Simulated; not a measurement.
# H4Y2N2, a composed functional: a self-consistent calculation at fixed positions

Program: an electronic-structure code (development build), plane waves with its own PAW datasets. The cell is a known structure type with other elements put in, then strained and with its atoms displaced. It was generated, and needn't be a real material.

## Input

Lengths are in Å, energies in eV and positions fractional. Keys for the starting density, mixing and convergence are left out.

```yaml
crystal:
  lattice:
    - [4.436822, -0.053921, 0.018565]
    - [-0.045902, 3.635091, 0.10742]
    - [-0.583351, 0.177746, 5.767992]
  atoms:
    - { symbol: H, position: [0.307977, 0.037022, 0.887805] }
    - { symbol: H, position: [0.711135, 0.537353, 0.121688] }
    - { symbol: H, position: [0.702125, 0.974726, 0.110493] }
    - { symbol: H, position: [0.301731, 0.461064, 0.887978] }
    - { symbol: "Y", position: [0.224298, 0.251662, 0.286746] }
    - { symbol: "Y", position: [0.76456, 0.750097, 0.705839] }
    - { symbol: "N", position: [0.28248, 0.253518, 0.783557] }
    - { symbol: "N", position: [0.700724, 0.767338, 0.223851] }
kpoints:
  mp_grid: { grid: [4, 5, 3], shift: [0.0, 0.5, 0.5] }
magnetization:
  spin_polarized: false
scf:
  occupations: { method: fermi_dirac }
  lower_state_search: "off"
hamiltonian:
  pseudopotentials: { kind: paw }
  xc: { exchange: r2scan, correlation: pbesol }
basis:
  ecutwfc: 500
```

## Result

- Free energy: -8569.8487 eV per cell, -1071.2311 eV per atom (its zero depends on the PAW datasets)
- Energy extrapolated to zero smearing: -8569.7786 eV per cell
- Valence electrons: 36
- k-points at the start of the run: 31
- Spin: not polarised

Electrons near each atom are the smooth valence density's integral over a sphere (radii in Å: H 0.66, Y 1.40, N 1.02). The spheres may overlap, only waves up to 11 Å⁻¹ are summed, and the values aren't ionic charges.

| Atom | Electrons |
|---|---|
| H 1 | 1.10 |
| H 2 | 0.93 |
| H 3 | 1.09 |
| H 4 | 1.05 |
| Y 5 | 8.80 |
| Y 6 | 8.79 |
| N 7 | 5.31 |
| N 8 | 5.24 |

Long-wave Fourier components of the smooth valence density, as its integral over the cell times exp(-iG·r), in electrons:

| h k l | d, Å | Re | Im |
|---|---|---|---|
| 0 0 1 | 5.763 | -0.27 | -0.18 |
| 1 0 0 | 4.416 | -1.16 | -0.01 |
| 1 0 -1 | 3.679 | 1.87 | -0.39 |
| 0 1 0 | 3.630 | 0.28 | -0.12 |
| 1 0 1 | 3.354 | -3.85 | -0.51 |
| 0 1 1 | 3.156 | -3.02 | -0.89 |
| 0 1 -1 | 2.992 | 2.73 | -0.09 |
| 0 0 2 | 2.881 | -14.5 | -0.12 |
| 1 -1 0 | 2.830 | 16.2 | 1.11 |
| 1 1 0 | 2.778 | -16.3 | -0.17 |
| 1 -1 -1 | 2.656 | -3.84 | -0.18 |
| 1 0 -2 | 2.526 | -7.58 | 0.02 |
| 1 1 -1 | 2.517 | 2.88 | 0.07 |
| 1 1 1 | 2.488 | -1.75 | 0.13 |

This state isn't known to be the ground state.
